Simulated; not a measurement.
# O, a composed functional: a self-consistent calculation at fixed positions

Program: an electronic-structure code (development build), plane waves with its own PAW datasets. The system is an isolated atom, molecule or cluster in a periodic box.

## Input

Lengths are in Å, energies in eV and positions fractional. Keys for the starting density, mixing and convergence are left out.

```yaml
crystal:
  lattice:
    - [10.747395, 0.0, 0.0]
    - [0.0, 10.400617, 0.0]
    - [0.0, 0.0, 11.036858]
  atoms:
    - { symbol: O, position: [0.5, 0.5, 0.5], spin: 2.0 }
kpoints:
  mp_grid: { grid: [1, 1, 1], shift: [0.0, 0.0, 0.0] }
magnetization:
  spin_polarized: true
scf:
  occupations: { method: fermi_dirac }
hamiltonian:
  pseudopotentials: { kind: paw }
  xc: { exchange: r2scan, correlation: pbesol }
basis:
  ecutwfc: 500
```

## Result

- Free energy: -564.3044 eV per cell, -564.3044 eV per atom (its zero depends on the PAW datasets)
- Energy extrapolated to zero smearing: -564.3044 eV per cell
- Valence electrons: 6
- k-points at the start of the run: 1
- Spin: collinear
- Total spin moment of the cell: about 2.0 μB

Electrons near each atom are the smooth valence density's integral over a sphere (radii in Å: O 0.95). The spheres may overlap, only waves up to 11 Å⁻¹ are summed, and the values aren't ionic charges. The spin moments are the program's own, from other spheres that don't overlap.

| Atom | Electrons | Spin moment, μB |
|---|---|---|
| O 1 | 5.05 | 2.00 |

Long-wave Fourier components of the smooth valence density, as its integral over the cell times exp(-iG·r), in electrons:

| h k l | d, Å | Re | Im |
|---|---|---|---|
| 0 0 1 | 11.037 | -5.85 | 0.00 |
| 1 0 0 | 10.747 | -5.84 | 0.00 |
| 0 1 0 | 10.401 | -5.78 | 0.00 |
| 1 0 1 | 7.700 | 5.69 | 0.00 |
| 1 0 -1 | 7.700 | 5.69 | 0.00 |
| 0 1 1 | 7.569 | 5.64 | 0.00 |
| 0 1 -1 | 7.569 | 5.64 | 0.00 |
| 1 1 0 | 7.474 | 5.63 | 0.00 |
| 1 -1 0 | 7.474 | 5.63 | 0.00 |
| 1 1 1 | 6.189 | -5.49 | 0.00 |
| 1 1 -1 | 6.189 | -5.49 | 0.00 |
| 1 -1 1 | 6.189 | -5.49 | 0.00 |
| 1 -1 -1 | 6.189 | -5.49 | 0.00 |
| 0 0 2 | 5.518 | 5.42 | 0.00 |

This state isn't known to be the ground state.
